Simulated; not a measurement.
# Te6Ta3, r2SCAN: a self-consistent calculation at fixed positions

Program: an electronic-structure code (development build), plane waves with its own PAW datasets. The cell is disordered. It was generated, and needn't be a real material.

## Input

Lengths are in Å, energies in eV and positions fractional. Keys for the starting density, mixing and convergence are left out.

```yaml
crystal:
  lattice:
    - [6.531188, -0.820094, -1.146665]
    - [-0.493904, 5.557886, 0.048144]
    - [0.456364, 0.569342, 7.436955]
  atoms:
    - { symbol: Te, position: [0.880114, 0.683605, 0.390633] }
    - { symbol: Te, position: [0.531502, 0.053945, 0.952108] }
    - { symbol: Ta, position: [0.145891, 0.073159, 0.655807] }
    - { symbol: Ta, position: [0.762981, 0.61776, 0.921596] }
    - { symbol: Te, position: [0.615649, 0.274854, 0.587857] }
    - { symbol: Te, position: [0.129267, 0.036719, 0.08342] }
    - { symbol: Ta, position: [0.421749, 0.783651, 0.378226] }
    - { symbol: Te, position: [0.220691, 0.555915, 0.879209] }
    - { symbol: Te, position: [0.820174, 0.182562, 0.277834] }
kpoints:
  mp_grid: { grid: [3, 4, 3], shift: [0.0, 0.5, 0.0] }
magnetization:
  spin_polarized: false
scf:
  occupations: { method: fermi_dirac }
  lower_state_search: "off"
hamiltonian:
  pseudopotentials: { kind: paw }
  xc: r2scan
basis:
  ecutwfc: 500
```

## Result

- Free energy: -71790.1724 eV per cell, -7976.6858 eV per atom (its zero depends on the PAW datasets)
- Energy extrapolated to zero smearing: -71789.9854 eV per cell
- Valence electrons: 135
- k-points at the start of the run: 18
- Spin: not polarised

Electrons near each atom are the smooth valence density's integral over a sphere (radii in Å: Te 1.40, Ta 1.40). The spheres may overlap, only waves up to 11 Å⁻¹ are summed, and the values aren't ionic charges.

| Atom | Electrons |
|---|---|
| Te 1 | 14.08 |
| Te 2 | 14.11 |
| Ta 3 | 10.67 |
| Ta 4 | 10.67 |
| Te 5 | 14.05 |
| Te 6 | 14.07 |
| Ta 7 | 10.66 |
| Te 8 | 14.01 |
| Te 9 | 14.12 |

Long-wave Fourier components of the smooth valence density, as the integral over the cell of the density times exp(-iG·r), in electrons:

| h k l | d, Å | Re | Im |
|---|---|---|---|
| 0 0 1 | 7.407 | 6.23 | -1.78 |
| 1 0 0 | 6.495 | 2.13 | 7.34 |
| 0 1 0 | 5.447 | 14.7 | -3.53 |
| 1 0 -1 | 5.164 | -13.6 | -3.05 |
| 1 -1 0 | 4.665 | -10.9 | -15.2 |
| 1 0 1 | 4.644 | 14.9 | -25.6 |
| 0 1 1 | 4.509 | 11.5 | -9.45 |
| 0 1 -1 | 4.277 | -0.29 | 12.2 |
| 1 -1 -1 | 4.189 | -7.13 | 4.83 |
| 1 1 0 | 3.810 | 5.10 | -2.92 |
| 1 -1 1 | 3.744 | 8.59 | 8.53 |
| 0 0 2 | 3.703 | 13.5 | 19.6 |
| 1 1 -1 | 3.421 | -0.17 | 7.56 |
| 1 0 -2 | 3.376 | -2.92 | 3.44 |

This state isn't known to be the ground state.
